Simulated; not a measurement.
# Yb2C2N6H6, PBE: a self-consistent calculation at fixed positions

Program: an electronic-structure code (development build), plane waves with its own PAW datasets. The cell is strained, with displaced atoms. It was generated, and needn't be a real material.

## Input

Lengths are in Å, energies in eV and positions fractional. Keys for the starting density, mixing and convergence are left out.

```yaml
crystal:
  lattice:
    - [2.576964, 4.587158, 0.085192]
    - [-2.578362, 4.587959, 0.050394]
    - [0.044132, 0.099278, 6.660339]
  atoms:
    - { symbol: Yb, position: [0.983082, 0.006634, 0.002475] }
    - { symbol: Yb, position: [0.000338, 0.993998, 0.507526] }
    - { symbol: C, position: [0.340746, 0.325419, 0.254856] }
    - { symbol: C, position: [0.694884, 0.650042, 0.722155] }
    - { symbol: "N", position: [0.295638, 0.089762, 0.257671] }
    - { symbol: "N", position: [0.929229, 0.398897, 0.751023] }
    - { symbol: "N", position: [0.57934, 0.331988, 0.251046] }
    - { symbol: "N", position: [0.691361, 0.913058, 0.742677] }
    - { symbol: "N", position: [0.063769, 0.605891, 0.251626] }
    - { symbol: "N", position: [0.397909, 0.669399, 0.748393] }
    - { symbol: H, position: [0.569522, 0.88578, 0.25715] }
    - { symbol: H, position: [0.094745, 0.415613, 0.73777] }
    - { symbol: H, position: [0.58744, 0.536998, 0.234162] }
    - { symbol: H, position: [0.461378, 0.097747, 0.763045] }
    - { symbol: H, position: [0.905475, 0.571834, 0.255387] }
    - { symbol: H, position: [0.432948, 0.449404, 0.780209] }
kpoints:
  mp_grid: { grid: [4, 4, 3], shift: [0.5, 0.0, 0.0] }
magnetization:
  spin_polarized: false
scf:
  occupations: { method: fermi_dirac }
  lower_state_search: "off"
hamiltonian:
  pseudopotentials: { kind: paw }
  xc: pbe
basis:
  ecutwfc: 420
```

## Result

- Free energy: -30496.0579 eV per cell, -1906.0036 eV per atom (its zero depends on the PAW datasets)
- Energy extrapolated to zero smearing: -30495.9891 eV per cell
- Valence electrons: 92
- k-points at the start of the run: 24
- Spin: not polarised

Electrons near each atom are the smooth valence density's integral over a sphere (radii in Å: Yb 1.40, C 1.06, N 1.02, H 0.66). The spheres may overlap, only waves up to 11 Å⁻¹ are summed, and the values aren't ionic charges.

| Atom | Electrons |
|---|---|
| Yb 1 | 22.07 |
| Yb 2 | 22.10 |
| C 3 | 5.20 |
| C 4 | 5.05 |
| N 5 | 5.15 |
| N 6 | 5.66 |
| N 7 | 5.46 |
| N 8 | 5.30 |
| N 9 | 5.39 |
| N 10 | 5.11 |
| H 11 | 0.66 |
| H 12 | 1.18 |
| H 13 | 0.81 |
| H 14 | 0.85 |
| H 15 | 1.15 |
| H 16 | 0.86 |

Long-wave Fourier components of the smooth valence density, as its integral over the cell times exp(-iG·r), in electrons:

| h k l | d, Å | Re | Im |
|---|---|---|---|
| 0 0 1 | 6.658 | -1.05 | 0.63 |
| 1 1 0 | 4.586 | 31.7 | 2.40 |
| 0 1 0 | 4.495 | 31.3 | -0.20 |
| 1 0 0 | 4.493 | 33.4 | 2.10 |
| 1 1 1 | 3.830 | 9.52 | 1.54 |
| 1 0 1 | 3.770 | -9.29 | 2.61 |
| 0 1 1 | 3.730 | -8.99 | -1.49 |
| 1 1 -1 | 3.725 | -7.98 | 0.16 |
| 0 1 -1 | 3.720 | 8.85 | -2.18 |
| 1 0 -1 | 3.680 | 9.21 | 0.73 |
| 0 0 2 | 3.329 | 4.39 | -2.53 |
| 1 1 2 | 2.733 | 36.1 | -0.57 |
| 1 0 2 | 2.709 | 36.0 | -0.27 |
| 0 1 2 | 2.679 | 37.2 | -1.42 |

This state isn't known to be the ground state.
